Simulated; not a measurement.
# Rh2VSn, PBE: a self-consistent calculation at fixed positions

Program: an electronic-structure code (development build), plane waves with its own PAW datasets. The cell is a crystal's, with a point defect. It was generated, and needn't be a real material.

## Input

Lengths are in Å, energies in eV and positions fractional. Keys for the starting density, mixing and convergence are left out.

```yaml
crystal:
  lattice:
    - [-0.012127, 3.125314, 3.048378]
    - [3.146149, -0.064401, 3.100652]
    - [3.04932, 3.080759, 0.032428]
  atoms:
    - { symbol: Rh, position: [0.493228, 0.483421, 0.511013] }
    - { symbol: V, position: [0.247841, 0.240697, 0.240304] }
    - { symbol: Rh, position: [0.750047, 0.733375, 0.74369] }
    - { symbol: Sn, position: [0.001972, 0.008304, 0.006276] }
kpoints:
  mp_grid: { grid: [5, 5, 5], shift: [0.0, 0.5, 0.0] }
magnetization:
  spin_polarized: false
scf:
  occupations: { method: fermi_dirac }
  lower_state_search: "off"
hamiltonian:
  pseudopotentials: { kind: paw }
  xc: pbe
basis:
  ecutwfc: 420
```

## Result

- Free energy: -21742.6058 eV per cell, -5435.6515 eV per atom (its zero depends on the PAW datasets)
- Energy extrapolated to zero smearing: -21742.5282 eV per cell
- Valence electrons: 61
- k-points at the start of the run: 63
- Spin: not polarised

Electrons near each atom are the smooth valence density's integral over a sphere (radii in Å: Rh 1.40, V 1.40, Sn 1.40). The spheres may overlap, only waves up to 11 Å⁻¹ are summed, and the values aren't ionic charges.

| Atom | Electrons |
|---|---|
| Rh 1 | 16.43 |
| V 2 | 12.34 |
| Rh 3 | 16.48 |
| Sn 4 | 12.66 |

Long-wave Fourier components of the smooth valence density, as its integral over the cell times exp(-iG·r), in electrons:

| h k l | d, Å | Re | Im |
|---|---|---|---|
| 0 1 0 | 3.660 | -3.55 | 1.05 |
| 1 0 0 | 3.577 | -2.71 | 2.21 |
| 1 1 1 | 3.562 | -2.37 | -4.71 |
| 0 0 1 | 3.511 | -2.73 | 3.29 |
| 1 0 1 | 3.134 | -0.13 | -1.83 |
| 0 1 1 | 3.102 | -0.02 | -3.01 |
| 1 1 0 | 3.057 | -0.22 | -0.69 |
| 1 -1 0 | 2.244 | 28.1 | -1.35 |
| 1 2 1 | 2.208 | 27.1 | 3.57 |
| 0 1 -1 | 2.195 | 27.3 | 1.71 |
| 2 1 1 | 2.182 | 26.9 | 2.23 |
| 1 1 2 | 2.167 | 26.6 | 1.80 |
| 1 0 -1 | 2.148 | 26.6 | 0.39 |
| 1 -1 1 | 1.910 | -0.72 | 1.57 |

This state isn't known to be the ground state.
